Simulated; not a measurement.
# Ni3B6Yb2, PBE: a self-consistent calculation at fixed positions

Program: an electronic-structure code (development build), plane waves with its own PAW datasets. The cell is a slab in vacuum. It was generated, and needn't be a real material.

## Input

Lengths are in Å, energies in eV and positions fractional. Keys for the starting density, mixing and convergence are left out.

```yaml
crystal:
  lattice:
    - [6.865891, 0.0, 0.0]
    - [1.152142, -6.631834, 0.0]
    - [0.0, 0.0, 13.04978]
  atoms:
    - { symbol: Ni, position: [0.212648, 0.212467, 0.026398] }
    - { symbol: Ni, position: [0.717248, 0.724457, 0.034767] }
    - { symbol: B, position: [0.25413, 0.938553, 0.122361] }
    - { symbol: B, position: [0.461487, 0.76562, 0.133239] }
    - { symbol: B, position: [0.937207, 0.263662, 0.117391] }
    - { symbol: B, position: [0.770636, 0.458309, 0.136694] }
    - { symbol: B, position: [0.190499, 0.170822, 0.181044] }
    - { symbol: B, position: [0.537541, 0.536729, 0.0758] }
    - { symbol: Yb, position: [0.122473, 0.566583, 0.123917] }
    - { symbol: Yb, position: [0.582723, 0.128084, 0.122838] }
    - { symbol: Ni, position: [0.985728, 0.961904, 0.029214] }
kpoints:
  mp_grid: { grid: [3, 3, 1], shift: [0.0, 0.5, 0.0] }
magnetization:
  spin_polarized: false
scf:
  occupations: { method: fermi_dirac }
  lower_state_search: "off"
hamiltonian:
  pseudopotentials: { kind: paw }
  xc: pbe
basis:
  ecutwfc: 420
```

## Result

- Free energy: -46036.2373 eV per cell, -4185.1125 eV per atom (its zero depends on the PAW datasets)
- Energy extrapolated to zero smearing: -46036.0158 eV per cell
- Valence electrons: 120
- k-points at the start of the run: 5
- Spin: not polarised

Electrons near each atom are the smooth valence density's integral over a sphere (radii in Å: Ni 1.38, B 1.15, Yb 1.40). The spheres may overlap, only waves up to 11 Å⁻¹ are summed, and the values aren't ionic charges.

| Atom | Electrons |
|---|---|
| Ni 1 | 17.65 |
| Ni 2 | 17.59 |
| B 3 | 2.98 |
| B 4 | 2.89 |
| B 5 | 2.91 |
| B 6 | 2.93 |
| B 7 | 2.75 |
| B 8 | 2.90 |
| Yb 9 | 22.03 |
| Yb 10 | 21.99 |
| Ni 11 | 17.40 |

Long-wave Fourier components of the smooth valence density, as its integral over the cell times exp(-iG·r), in electrons:

| h k l | d, Å | Re | Im |
|---|---|---|---|
| 0 0 1 | 13.050 | 97.3 | -54.9 |
| 1 0 0 | 6.765 | 12.6 | -4.17 |
| 0 1 0 | 6.632 | 11.4 | -3.95 |
| 0 0 2 | 6.525 | 47.4 | -76.4 |
| 1 0 1 | 6.006 | 9.38 | -2.29 |
| 1 0 -1 | 6.006 | 16.4 | -1.35 |
| 0 1 1 | 5.912 | 7.73 | -0.60 |
| 0 1 -1 | 5.912 | 16.7 | -1.70 |
| 1 1 0 | 5.202 | -24.1 | 19.0 |
| 1 1 1 | 4.832 | -3.10 | 22.5 |
| 1 1 -1 | 4.832 | -36.7 | 1.56 |
| 1 0 2 | 4.696 | 10.8 | 0.79 |
| 1 0 -2 | 4.696 | 16.5 | 3.90 |
| 0 1 2 | 4.651 | 9.93 | 3.82 |

This state isn't known to be the ground state.
